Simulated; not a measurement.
# Co2P2Ca, a composed functional: a self-consistent calculation at fixed positions

Program: an electronic-structure code (development build), plane waves with its own PAW datasets. The cell is a known structure type with other elements put in, at an estimated volume. It was generated, and needn't be a real material.

## Input

Lengths are in Å, energies in eV and positions fractional. Keys for the starting density, mixing and convergence are left out.

```yaml
crystal:
  lattice:
    - [1.960983, 3.396521, 0.0]
    - [-1.960983, 3.396521, 0.0]
    - [0.0, 0.0, 6.639562]
  atoms:
    - { symbol: Co, position: [0.3333, 0.3334, 0.6318], spin: 3.0 }
    - { symbol: Co, position: [0.6667, 0.6666, 0.3682], spin: 3.0 }
    - { symbol: P, position: [0.3333, 0.3334, 0.2606] }
    - { symbol: P, position: [0.6667, 0.6666, 0.7394] }
    - { symbol: Ca, position: [0.0, 0.0, 0.0] }
kpoints:
  mp_grid: { grid: [5, 5, 3], shift: [0, 0, 0] }
magnetization:
  spin_polarized: true
scf:
  occupations: { method: gaussian, width: 0.0849 }
hamiltonian:
  pseudopotentials: { kind: paw }
  xc: { preset: r2scan0, exx: 0.279 }
basis:
  ecutwfc: 500
```

## Result

- Free energy: -13600.8414 eV per cell, -2720.1683 eV per atom (its zero depends on the PAW datasets)
- Energy extrapolated to zero smearing: -13600.8414 eV per cell
- Valence electrons: 54
- k-points at the start of the run: 24
- Spin: collinear
- Total spin moment of the cell: about 0.0 μB

Electrons near each atom are the smooth valence density's integral over a sphere (radii in Å: Co 1.39, P 1.39, Ca 1.40). The spheres may overlap, only waves up to 11 Å⁻¹ are summed, and the values aren't ionic charges. The spin moments are the program's own, from other spheres that don't overlap.

| Atom | Electrons | Spin moment, μB |
|---|---|---|
| Co 1 | 16.42 | -2.51 |
| Co 2 | 16.42 | 2.51 |
| P 3 | 4.85 | 0.03 |
| P 4 | 4.85 | -0.03 |
| Ca 5 | 8.51 | 0.00 |

Long-wave Fourier components of the smooth valence density, as the integral over the cell of the density times exp(-iG·r), in electrons:

| h k l | d, Å | Re | Im |
|---|---|---|---|
| 0 0 1 | 6.640 | -13.3 | 0.00 |
| 0 1 0 | 3.397 | -9.43 | 0.00 |
| 1 0 0 | 3.397 | -9.42 | 0.00 |
| 1 1 0 | 3.397 | -9.42 | 0.00 |
| 0 0 2 | 3.320 | -0.76 | 0.00 |
| 0 1 1 | 3.024 | 26.9 | 0.00 |
| 0 1 -1 | 3.024 | 1.54 | 0.00 |
| 1 0 1 | 3.024 | 26.9 | 0.00 |
| 1 0 -1 | 3.024 | 1.52 | 0.00 |
| 1 1 1 | 3.024 | 1.52 | 0.00 |
| 1 1 -1 | 3.024 | 26.9 | 0.00 |
| 0 1 2 | 2.374 | -12.3 | 0.00 |
| 0 1 -2 | 2.374 | 24.9 | 0.00 |
| 1 0 2 | 2.374 | -12.3 | 0.00 |

This state isn't known to be the ground state.
